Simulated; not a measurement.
# Co2O4, PBEsol +U: a self-consistent calculation at fixed positions

Program: an electronic-structure code (development build), plane waves with its own PAW datasets. The cell is a known structure type with other elements put in, at an estimated volume. It was generated, and needn't be a real material.

## Input

Lengths are in Å, energies in eV and positions fractional. Keys for the starting density, mixing and convergence are left out.

```yaml
crystal:
  lattice:
    - [4.429841, 0.0, 0.0]
    - [0.0, 4.429841, 0.0]
    - [0.0, 0.0, 3.053846]
  atoms:
    - { symbol: Co, position: [0.0, 0.0, 0.0], spin: -0.38, spin_axis: [0.28611, -0.09692, 0.95328] }
    - { symbol: Co, position: [0.5, 0.5, 0.5], spin: -0.38, spin_axis: [0.81905, -0.05796, 0.57078] }
    - { symbol: O, position: [0.31, 0.31, 0.0] }
    - { symbol: O, position: [0.19, 0.81, 0.5] }
    - { symbol: O, position: [0.69, 0.69, 0.0] }
    - { symbol: O, position: [0.81, 0.19, 0.5] }
kpoints:
  mp_grid: { grid: [4, 4, 6], shift: [0.5, 0.5, 0.0] }
magnetization:
  noncollinear: true
  spin_orbit: false
scf:
  occupations: { method: fermi_dirac }
hamiltonian:
  pseudopotentials: { kind: paw }
  xc: pbesol
  hubbard:
    projectors: all-electron-ortho-atomic
    sites: [{ species: Co, l: d, u_eff: 1.38 }]
basis:
  ecutwfc: 420
```

## Result

- Free energy: -12422.2109 eV per cell, -2070.3685 eV per atom (its zero depends on the PAW datasets)
- Valence electrons: 58
- Spin: spinor wavefunctions
- Total spin moment of the cell: about (-1.5, 0.2, -2.1) μB

Electrons near each atom are the smooth valence density's integral over a sphere (radii in Å: Co 1.39, O 0.95). The spheres may overlap, only waves up to 11 Å⁻¹ are summed, and the values aren't ionic charges. The spin moments are the program's own, under a smooth weight round each atom that overlaps its neighbours', so an atom can show some of a neighbour's spin and they needn't add up to the total.

| Atom | Electrons | Spin moment (x, y, z), μB |
|---|---|---|
| Co 1 | 17.48 | -0.51, 0.07, -0.70 |
| Co 2 | 17.48 | -0.51, 0.07, -0.70 |
| O 3 | 5.53 | -0.17, 0.02, -0.24 |
| O 4 | 5.53 | -0.17, 0.02, -0.24 |
| O 5 | 5.53 | -0.17, 0.02, -0.24 |
| O 6 | 5.53 | -0.17, 0.02, -0.24 |

Eigenvalues of the Hubbard occupation matrices (spin and orbital together):

- Co 1 3d: 0.40 0.44 0.54 0.55 0.58 0.81 0.97 0.97 0.98 1.00
- Co 2 3d: 0.40 0.44 0.54 0.55 0.58 0.81 0.97 0.97 0.98 1.00

Long-wave Fourier components of the smooth valence density, as the integral over the cell of the density times exp(-iG·r), in electrons:

| h k l | d, Å | Re | Im |
|---|---|---|---|
| 1 1 0 | 3.132 | 27.6 | 0.00 |
| 1 -1 0 | 3.132 | 27.6 | 0.00 |
| 0 1 1 | 2.514 | 16.8 | 0.00 |
| 0 1 -1 | 2.514 | 16.8 | 0.00 |
| 1 0 1 | 2.514 | 16.8 | 0.00 |
| 1 0 -1 | 2.514 | 16.8 | 0.00 |
| 0 2 0 | 2.215 | 10.9 | 0.00 |
| 2 0 0 | 2.215 | 10.9 | 0.00 |
| 1 1 1 | 2.187 | -11.4 | 0.00 |
| 1 1 -1 | 2.187 | -11.4 | 0.00 |
| 1 -1 1 | 2.187 | 11.4 | 0.00 |
| 1 -1 -1 | 2.187 | 11.4 | 0.00 |
| 1 2 0 | 1.981 | 7.43 | 0.00 |
| 1 -2 0 | 1.981 | -7.43 | 0.00 |

This state isn't known to be the ground state.
